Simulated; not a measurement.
# O4S4La4Cu4, PBE: a self-consistent calculation at fixed positions

Program: an electronic-structure code (development build), plane waves with its own PAW datasets. The cell is strained, with displaced atoms. It was generated, and needn't be a real material.

## Input

Lengths are in Å, energies in eV and positions fractional. Keys for the starting density, mixing and convergence are left out.

```yaml
crystal:
  lattice:
    - [7.708241, -0.037427, 0.054511]
    - [-0.018713, 3.921338, -0.0199]
    - [0.058091, -0.042413, 8.418544]
  atoms:
    - { symbol: O, position: [0.118866, 0.732901, 0.996818] }
    - { symbol: O, position: [0.625146, 0.732717, 0.993186] }
    - { symbol: O, position: [0.374616, 0.252419, 0.002146] }
    - { symbol: O, position: [0.872603, 0.217356, 0.000488] }
    - { symbol: S, position: [0.132424, 0.239205, 0.66876] }
    - { symbol: S, position: [0.605444, 0.265803, 0.6499] }
    - { symbol: S, position: [0.379647, 0.730566, 0.326879] }
    - { symbol: S, position: [0.869469, 0.751981, 0.338375] }
    - { symbol: La, position: [0.126069, 0.222676, 0.132876] }
    - { symbol: La, position: [0.626589, 0.251865, 0.140855] }
    - { symbol: La, position: [0.374806, 0.779741, 0.847853] }
    - { symbol: La, position: [0.87603, 0.734255, 0.853342] }
    - { symbol: Cu, position: [0.130726, 0.726698, 0.487297] }
    - { symbol: Cu, position: [0.625892, 0.754501, 0.519264] }
    - { symbol: Cu, position: [0.377781, 0.283432, 0.50386] }
    - { symbol: Cu, position: [0.877436, 0.241293, 0.518136] }
kpoints:
  mp_grid: { grid: [3, 5, 2], shift: [0.5, 0.0, 0.5] }
magnetization:
  spin_polarized: false
scf:
  occupations: { method: fermi_dirac }
  lower_state_search: "off"
hamiltonian:
  pseudopotentials: { kind: paw }
  xc: pbe
basis:
  ecutwfc: 420
```

## Result

- Free energy: -57400.4632 eV per cell, -3587.5289 eV per atom (its zero depends on the PAW datasets)
- Energy extrapolated to zero smearing: -57400.4632 eV per cell
- Valence electrons: 168
- k-points at the start of the run: 15
- Spin: not polarised

Electrons near each atom are the smooth valence density's integral over a sphere (radii in Å: O 0.95, S 1.32, La 1.40, Cu 1.40). The spheres may overlap, only waves up to 11 Å⁻¹ are summed, and the values aren't ionic charges.

| Atom | Electrons |
|---|---|
| O 1 | 5.80 |
| O 2 | 5.78 |
| O 3 | 5.79 |
| O 4 | 5.80 |
| S 5 | 5.48 |
| S 6 | 5.66 |
| S 7 | 5.47 |
| S 8 | 5.44 |
| La 9 | 8.52 |
| La 10 | 8.45 |
| La 11 | 8.37 |
| La 12 | 8.44 |
| Cu 13 | 18.64 |
| Cu 14 | 18.85 |
| Cu 15 | 18.90 |
| Cu 16 | 18.64 |

Long-wave Fourier components of the smooth valence density, as the integral over the cell of the density times exp(-iG·r), in electrons:

| h k l | d, Å | Re | Im |
|---|---|---|---|
| 0 0 1 | 8.418 | -37.1 | 4.13 |
| 1 0 0 | 7.707 | -1.10 | -0.60 |
| 1 0 1 | 5.724 | -1.13 | -0.92 |
| 1 0 -1 | 5.646 | 4.11 | 1.47 |
| 0 0 2 | 4.209 | 72.5 | -6.14 |
| 0 1 0 | 3.921 | -3.61 | 0.24 |
| 2 0 0 | 3.854 | 0.33 | 0.17 |
| 1 0 2 | 3.716 | 5.94 | 3.25 |
| 1 0 -2 | 3.672 | -5.37 | -2.74 |
| 0 1 -1 | 3.568 | 8.74 | -0.75 |
| 0 1 1 | 3.541 | 1.65 | -0.27 |
| 2 0 1 | 3.522 | -5.79 | 0.23 |
| 1 -1 0 | 3.508 | 2.47 | 3.86 |
| 2 0 -1 | 3.486 | 5.90 | -1.24 |

This state isn't known to be the ground state.
